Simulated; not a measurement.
# Tl4Zr2S6, r2SCAN: a self-consistent calculation at fixed positions

Program: an electronic-structure code (development build), plane waves with its own PAW datasets. The cell is a slab in vacuum. It was generated, and needn't be a real material.

## Input

Lengths are in Å, energies in eV and positions fractional. Keys for the starting density, mixing and convergence are left out.

```yaml
crystal:
  lattice:
    - [3.752913, 0.0, 0.0]
    - [0.009846, -7.893556, 0.0]
    - [0.0, 0.0, 20.896201]
  atoms:
    - { symbol: Tl, position: [0.231239, 0.020991, 0.115831] }
    - { symbol: Tl, position: [0.751815, 0.791238, 0.448693] }
    - { symbol: Tl, position: [0.265441, 0.644023, 0.286156] }
    - { symbol: Tl, position: [0.684071, 0.144858, 0.29118] }
    - { symbol: Zr, position: [0.197347, 0.232119, 0.453344] }
    - { symbol: Zr, position: [0.82961, 0.566883, 0.1224] }
    - { symbol: S, position: [0.278731, 0.028725, 0.382827] }
    - { symbol: S, position: [0.707049, 0.820659, 0.187785] }
    - { symbol: S, position: [0.259881, 0.410475, 0.185682] }
    - { symbol: S, position: [0.74677, 0.41326, 0.388471] }
    - { symbol: S, position: [0.270381, 0.675323, 0.039783] }
    - { symbol: S, position: [0.748118, 0.282984, 0.035883] }
kpoints:
  mp_grid: { grid: [5, 3, 1], shift: [0.0, 0.0, 0.0] }
magnetization:
  spin_polarized: false
scf:
  occupations: { method: cold, width: 0.0216 }
  lower_state_search: "off"
hamiltonian:
  pseudopotentials: { kind: paw }
  xc: r2scan
basis:
  ecutwfc: 500
```

## Result

- Free energy: -59664.7629 eV per cell, -4972.0636 eV per atom (its zero depends on the PAW datasets)
- Energy extrapolated to zero smearing: -59664.7624 eV per cell
- Valence electrons: 112
- k-points at the start of the run: 8
- Spin: not polarised

Electrons near each atom are the smooth valence density's integral over a sphere (radii in Å: Tl 1.40, Zr 1.40, S 1.32). The spheres may overlap, only waves up to 11 Å⁻¹ are summed, and the values aren't ionic charges.

| Atom | Electrons |
|---|---|
| Tl 1 | 11.12 |
| Tl 2 | 11.16 |
| Tl 3 | 11.19 |
| Tl 4 | 11.22 |
| Zr 5 | 10.02 |
| Zr 6 | 9.88 |
| S 7 | 5.57 |
| S 8 | 5.34 |
| S 9 | 5.38 |
| S 10 | 5.26 |
| S 11 | 5.19 |
| S 12 | 4.92 |

Long-wave Fourier components of the smooth valence density, as the integral over the cell of the density times exp(-iG·r), in electrons:

| h k l | d, Å | Re | Im |
|---|---|---|---|
| 0 0 1 | 20.896 | -4.17 | -70.4 |
| 0 0 2 | 10.448 | 2.85 | -0.26 |
| 0 1 0 | 7.894 | 0.95 | 1.26 |
| 0 1 1 | 7.384 | -5.20 | 4.79 |
| 0 1 -1 | 7.384 | -9.06 | 4.39 |
| 0 0 3 | 6.965 | -7.15 | -28.7 |
| 0 1 2 | 6.298 | 9.58 | 2.13 |
| 0 1 -2 | 6.298 | -4.19 | -6.82 |
| 0 0 4 | 5.224 | -4.95 | 2.92 |
| 0 1 3 | 5.223 | -3.15 | -10.2 |
| 0 1 -3 | 5.223 | -0.58 | -1.63 |
| 0 1 4 | 4.356 | -5.39 | 1.76 |
| 0 1 -4 | 4.356 | -0.68 | -0.74 |
| 0 0 5 | 4.179 | -13.9 | -14.6 |

This state isn't known to be the ground state.
